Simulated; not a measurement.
# H2YRh3, PBE: a self-consistent calculation at fixed positions

Program: an electronic-structure code (development build), plane waves with its own PAW datasets. The cell is a known structure type with other elements put in, at an estimated volume. It was generated, and needn't be a real material.

## Input

Lengths are in Å, energies in eV and positions fractional. Keys for the starting density, mixing and convergence are left out.

```yaml
crystal:
  lattice:
    - [2.717344, 4.701326, 0.0]
    - [2.717344, -4.701326, 0.0]
    - [0.02056, 0.0, -3.100464]
  atoms:
    - { symbol: H, position: [0.332, 0.668, 0.0] }
    - { symbol: H, position: [0.668, 0.332, 0.0] }
    - { symbol: "Y", position: [0.0, 0.0, 0.0] }
    - { symbol: Rh, position: [0.5, 0.0, 0.5] }
    - { symbol: Rh, position: [0.0, 0.5, 0.5] }
    - { symbol: Rh, position: [0.5, 0.5, 0.5] }
kpoints:
  mp_grid: { grid: [4, 4, 6], shift: [0.0, 0.0, 0.0] }
magnetization:
  spin_polarized: false
scf:
  occupations: { method: fermi_dirac, width: 0.0309 }
  lower_state_search: "off"
hamiltonian:
  pseudopotentials: { kind: paw }
  xc: pbe
basis:
  ecutwfc: 420
```

## Result

- Free energy: -23089.8051 eV per cell, -3848.3008 eV per atom (its zero depends on the PAW datasets)
- Energy extrapolated to zero smearing: -23089.7893 eV per cell
- Valence electrons: 64
- k-points at the start of the run: 34
- Spin: not polarised

Electrons near each atom are the smooth valence density's integral over a sphere (radii in Å: H 0.66, Y 1.40, Rh 1.40). The spheres may overlap, only waves up to 11 Å⁻¹ are summed, and the values aren't ionic charges.

| Atom | Electrons |
|---|---|
| H 1 | 0.54 |
| H 2 | 0.54 |
| Y 3 | 8.91 |
| Rh 4 | 16.20 |
| Rh 5 | 16.20 |
| Rh 6 | 16.20 |

Long-wave Fourier components of the smooth valence density, as its integral over the cell times exp(-iG·r), in electrons:

| h k l | d, Å | Re | Im |
|---|---|---|---|
| 0 1 0 | 4.705 | -7.01 | 0.00 |
| 1 0 0 | 4.705 | -7.01 | 0.00 |
| 1 -1 0 | 4.701 | -7.04 | 0.00 |
| 0 0 1 | 3.100 | -26.3 | 0.00 |
| 1 1 0 | 2.717 | -4.16 | 0.00 |
| 1 -2 0 | 2.715 | -4.16 | 0.00 |
| 2 -1 0 | 2.715 | -4.16 | 0.00 |
| 0 1 1 | 2.596 | 13.1 | 0.00 |
| 1 0 1 | 2.596 | 13.1 | 0.00 |
| 1 -1 1 | 2.588 | 13.1 | 0.00 |
| 1 -1 -1 | 2.588 | 13.1 | 0.00 |
| 0 1 -1 | 2.582 | 13.0 | 0.00 |
| 1 0 -1 | 2.582 | 13.0 | 0.00 |
| 0 2 0 | 2.353 | 28.3 | 0.00 |

This state isn't known to be the ground state.
